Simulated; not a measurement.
# Lu2Sr2Cu2Ge6, a composed functional: a self-consistent calculation at fixed positions

Program: an electronic-structure code (development build), plane waves with its own PAW datasets. The cell is a known structure type with other elements put in, at an estimated volume. It was generated, and needn't be a real material.

## Input

Lengths are in Å, energies in eV and positions fractional. Keys for the starting density, mixing and convergence are left out.

```yaml
crystal:
  lattice:
    - [3.787277, 0.0, 0.0]
    - [1.893638, -6.270295, 0.0]
    - [0.0, 0.0, -9.703502]
  atoms:
    - { symbol: Lu, position: [0.0, 0.0, 0.0] }
    - { symbol: Lu, position: [0.0, 0.0, 0.5] }
    - { symbol: Sr, position: [0.74784, 0.50432, 0.75] }
    - { symbol: Sr, position: [0.25216, 0.49568, 0.25] }
    - { symbol: Cu, position: [0.47066, 0.05868, 0.75] }
    - { symbol: Cu, position: [0.52934, 0.94132, 0.25] }
    - { symbol: Ge, position: [0.36458, 0.27084, 0.9363] }
    - { symbol: Ge, position: [0.63542, 0.72916, 0.4363] }
    - { symbol: Ge, position: [0.63542, 0.72916, 0.0637] }
    - { symbol: Ge, position: [0.36458, 0.27084, 0.5637] }
    - { symbol: Ge, position: [0.0758, 0.8484, 0.75] }
    - { symbol: Ge, position: [0.9242, 0.1516, 0.25] }
kpoints:
  mp_grid: { grid: [5, 3, 2], shift: [0.0, 0.0, 0.5] }
magnetization:
  spin_polarized: false
scf:
  occupations: { method: fermi_dirac, width: 0.0398 }
  lower_state_search: "off"
hamiltonian:
  pseudopotentials: { kind: paw }
  xc: { exchange: { rpbe: 0.23, b88: 0.77 }, correlation: lyp }
basis:
  ecutwfc: 420
```

## Result

- Free energy: -75700.7051 eV per cell, -6308.3921 eV per atom (its zero depends on the PAW datasets)
- Energy extrapolated to zero smearing: -75700.6857 eV per cell
- Valence electrons: 192
- k-points at the start of the run: 8
- Spin: not polarised

Electrons near each atom are the smooth valence density's integral over a sphere (radii in Å: Lu 1.40, Sr 1.40, Cu 1.40, Ge 1.40). The spheres may overlap, only waves up to 11 Å⁻¹ are summed, and the values aren't ionic charges.

| Atom | Electrons |
|---|---|
| Lu 1 | 23.46 |
| Lu 2 | 23.46 |
| Sr 3 | 8.18 |
| Sr 4 | 8.18 |
| Cu 5 | 19.12 |
| Cu 6 | 19.12 |
| Ge 7 | 13.22 |
| Ge 8 | 13.22 |
| Ge 9 | 13.22 |
| Ge 10 | 13.22 |
| Ge 11 | 13.34 |
| Ge 12 | 13.34 |

Long-wave Fourier components of the smooth valence density, as its integral over the cell times exp(-iG·r), in electrons:

| h k l | d, Å | Re | Im |
|---|---|---|---|
| 0 1 0 | 6.270 | 70.1 | 0.00 |
| 0 1 1 | 5.266 | 11.0 | 0.00 |
| 0 1 -1 | 5.266 | -11.0 | 0.00 |
| 0 0 2 | 4.852 | 3.74 | 0.00 |
| 0 1 2 | 3.837 | 4.47 | 0.00 |
| 0 1 -2 | 3.837 | 4.47 | 0.00 |
| 1 0 0 | 3.626 | -2.09 | 0.00 |
| 1 1 0 | 3.626 | -2.09 | 0.00 |
| 1 0 1 | 3.396 | 16.7 | 0.00 |
| 1 0 -1 | 3.396 | -16.7 | 0.00 |
| 1 1 1 | 3.396 | -16.7 | 0.00 |
| 1 1 -1 | 3.396 | 16.7 | 0.00 |
| 0 2 0 | 3.135 | 22.0 | 0.00 |
| 0 2 1 | 2.983 | -2.21 | 0.00 |

This state isn't known to be the ground state.
